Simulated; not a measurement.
# SrF6, r2SCAN: a self-consistent calculation at fixed positions

Program: an electronic-structure code (development build), plane waves with its own PAW datasets. The system is an isolated atom, molecule or cluster in a periodic box.

## Input

Lengths are in Å, energies in eV and positions fractional. Keys for the starting density, mixing and convergence are left out.

```yaml
crystal:
  lattice:
    - [12.999321, 0.0, 0.0]
    - [0.0, 12.999321, 0.0]
    - [0.0, 0.0, 12.999321]
  atoms:
    - { symbol: Sr, position: [0.5, 0.5, 0.5] }
    - { symbol: F, position: [0.699958797, 0.5, 0.5] }
    - { symbol: F, position: [0.5, 0.699958797, 0.5] }
    - { symbol: F, position: [0.300041203, 0.5, 0.5] }
    - { symbol: F, position: [0.5, 0.300041203, 0.5] }
    - { symbol: F, position: [0.5, 0.5, 0.699958797] }
    - { symbol: F, position: [0.5, 0.5, 0.300041203] }
kpoints:
  mp_grid: { grid: [1, 1, 1], shift: [0.0, 0.0, 0.0] }
magnetization:
  spin_polarized: false
scf:
  occupations: { method: fermi_dirac }
  lower_state_search: "off"
hamiltonian:
  pseudopotentials: { kind: paw }
  xc: r2scan
basis:
  ecutwfc: 500
```

## Result

- Free energy: -8400.9549 eV per cell, -1200.1364 eV per atom (its zero depends on the PAW datasets)
- Energy extrapolated to zero smearing: -8400.3987 eV per cell
- Valence electrons: 52
- k-points at the start of the run: 1
- Spin: not polarised

Electrons near each atom are the smooth valence density's integral over a sphere (radii in Å: Sr 1.40, F 0.96). The spheres may overlap, only waves up to 11 Å⁻¹ are summed, and the values aren't ionic charges.

| Atom | Electrons |
|---|---|
| Sr 1 | 7.90 |
| F 2 | 6.42 |
| F 3 | 6.42 |
| F 4 | 6.42 |
| F 5 | 6.42 |
| F 6 | 6.42 |
| F 7 | 6.42 |

Long-wave Fourier components of the smooth valence density, as its integral over the cell times exp(-iG·r), in electrons:

| h k l | d, Å | Re | Im |
|---|---|---|---|
| 0 0 1 | 12.999 | -41.2 | 0.00 |
| 0 1 0 | 12.999 | -41.2 | 0.00 |
| 1 0 0 | 12.999 | -41.2 | 0.00 |
| 0 1 1 | 9.192 | 30.7 | 0.00 |
| 0 1 -1 | 9.192 | 30.7 | 0.00 |
| 1 0 1 | 9.192 | 30.7 | 0.00 |
| 1 0 -1 | 9.192 | 30.7 | 0.00 |
| 1 1 0 | 9.192 | 30.7 | 0.00 |
| 1 -1 0 | 9.192 | 30.7 | 0.00 |
| 1 1 1 | 7.505 | -20.6 | 0.00 |
| 1 1 -1 | 7.505 | -20.6 | 0.00 |
| 1 -1 1 | 7.505 | -20.6 | 0.00 |
| 1 -1 -1 | 7.505 | -20.6 | 0.00 |
| 0 0 2 | 6.500 | 23.7 | 0.00 |

This state isn't known to be the ground state.
